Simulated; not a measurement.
# Ni2S2Tl, r2SCAN with spin-orbit coupling: a self-consistent calculation at fixed positions

Program: an electronic-structure code (development build), plane waves with its own PAW datasets. The cell is a known structure type with other elements put in, at an estimated volume. It was generated, and needn't be a real material.

## Input

Lengths are in Å, energies in eV and positions fractional. Keys for the starting density, mixing and convergence are left out.

```yaml
crystal:
  lattice:
    - [0.0, 3.738146, 0.0]
    - [3.738146, 0.0, 0.0]
    - [1.869073, 1.869073, -6.483257]
  atoms:
    - { symbol: Ni, position: [0.75, 0.25, 0.5], spin: 2, spin_axis: [0.26696, 0.26696, -0.926] }
    - { symbol: Ni, position: [0.25, 0.75, 0.5], spin: 2, spin_axis: [0.26696, 0.26696, -0.926] }
    - { symbol: S, position: [0.36, 0.36, 0.28] }
    - { symbol: S, position: [0.64, 0.64, 0.72] }
    - { symbol: Tl, position: [0.0, 0.0, 0.0] }
kpoints:
  mp_grid: { grid: [5, 5, 3], shift: [0.0, 0.0, 0.5] }
magnetization:
  noncollinear: true
  spin_orbit: true
scf:
  occupations: { method: gaussian, width: 0.0404 }
hamiltonian:
  pseudopotentials: { kind: paw_fr }
  xc: r2scan
basis:
  ecutwfc: 500
```

## Result

- Free energy: -24925.8421 eV per cell, -4985.1684 eV per atom (its zero depends on the PAW datasets)
- Energy extrapolated to zero smearing: -24925.8415 eV per cell
- Valence electrons: 61
- k-points at the start of the run: 24
- Spin: spinor wavefunctions
- Total spin moment of the cell: about (0.7, 0.7, -2.5) μB

Electrons near each atom are the smooth valence density's integral over a sphere (radii in Å: Ni 1.38, S 1.32, Tl 1.40). The spheres may overlap, only waves up to 11 Å⁻¹ are summed, and the values aren't ionic charges. The spin moments are the program's own, under a smooth weight round each atom that overlaps its neighbours', so an atom can show some of a neighbour's spin and they needn't add up to the total.

| Atom | Electrons | Spin moment (x, y, z), μB |
|---|---|---|
| Ni 1 | 17.72 | 0.27, 0.27, -0.95 |
| Ni 2 | 17.72 | 0.27, 0.27, -0.95 |
| S 3 | 5.42 | 0.06, 0.06, -0.22 |
| S 4 | 5.42 | 0.06, 0.06, -0.22 |
| Tl 5 | 11.25 | 0.01, 0.01, -0.02 |

Long-wave Fourier components of the smooth valence density, as its integral over the cell times exp(-iG·r), in electrons:

| h k l | d, Å | Re | Im |
|---|---|---|---|
| 0 0 1 | 6.483 | -24.4 | 0.00 |
| 0 1 0 | 3.592 | 3.84 | 0.00 |
| 0 1 1 | 3.592 | 3.84 | 0.00 |
| 1 0 0 | 3.592 | 3.84 | 0.00 |
| 1 0 1 | 3.592 | 3.84 | 0.00 |
| 0 0 2 | 3.242 | 30.1 | 0.00 |
| 0 1 2 | 2.827 | 10.6 | 0.00 |
| 0 1 -1 | 2.827 | 10.6 | 0.00 |
| 1 0 2 | 2.827 | 10.6 | 0.00 |
| 1 0 -1 | 2.827 | 10.6 | 0.00 |
| 1 1 1 | 2.643 | -15.4 | 0.00 |
| 1 -1 0 | 2.643 | -15.4 | 0.00 |
| 1 1 0 | 2.448 | 29.1 | 0.00 |
| 1 1 2 | 2.448 | 29.1 | 0.00 |

This state isn't known to be the ground state.
